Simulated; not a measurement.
# In, PBE with spin-orbit coupling: a self-consistent calculation at fixed positions

Program: an electronic-structure code (development build), plane waves with its own PAW datasets. The cell matches entry 9017527 of the Crystallography Open Database, at 1.027 times its volume per atom.

## Input

Lengths are in Å, energies in eV and positions fractional. Keys for the starting density, mixing and convergence are left out.

```yaml
crystal:
  lattice:
    - [-1.64055529, 1.64055529, 2.49642042]
    - [1.64055529, -1.64055529, 2.49642042]
    - [1.64055529, 1.64055529, -2.49642042]
  atoms:
    - { symbol: In, position: [0.0, 0.0, 0.0] }
kpoints:
  mp_grid: { grid: [7, 7, 8], shift: [0.5, 0.5, 0.5] }
magnetization:
  noncollinear: true
  spin_orbit: true
scf:
  occupations: { method: fermi_dirac }
hamiltonian:
  pseudopotentials: { kind: paw_fr }
  xc: pbe
basis:
  ecutwfc: 420
```

## Result

- Free energy: -5599.7733 eV per cell, -5599.7733 eV per atom (its zero depends on the PAW datasets)
- Energy extrapolated to zero smearing: -5599.7657 eV per cell
- Valence electrons: 13
- k-points at the start of the run: 112
- Spin: spinor wavefunctions, with every site's spin moment under 0.01 μB

Electrons near each atom are the smooth valence density's integral over a sphere (radii in Å: In 1.40). The spheres may overlap, only waves up to 11 Å⁻¹ are summed, and the values aren't ionic charges.

| Atom | Electrons |
|---|---|
| In 1 | 11.37 |

Long-wave Fourier components of the smooth valence density, as its integral over the cell times exp(-iG·r), in electrons:

| h k l | d, Å | Re | Im |
|---|---|---|---|
| 0 1 0 | 2.742 | 6.92 | 0.00 |
| 0 1 -1 | 2.742 | 6.92 | 0.00 |
| 1 0 0 | 2.742 | 6.92 | 0.00 |
| 1 0 -1 | 2.742 | 6.92 | 0.00 |
| 1 1 -1 | 2.496 | 6.28 | 0.00 |
| 1 -1 0 | 2.320 | 5.75 | 0.00 |
| 0 0 1 | 2.320 | 5.75 | 0.00 |
| 1 1 -2 | 1.700 | 3.65 | 0.00 |
| 2 0 -1 | 1.700 | 3.65 | 0.00 |
| 0 2 -1 | 1.700 | 3.65 | 0.00 |
| 1 1 0 | 1.700 | 3.65 | 0.00 |
| 1 -1 -1 | 1.641 | 3.42 | 0.00 |
| 1 -1 1 | 1.641 | 3.42 | 0.00 |
| 2 1 -2 | 1.484 | 2.76 | 0.00 |

This state isn't known to be the ground state.
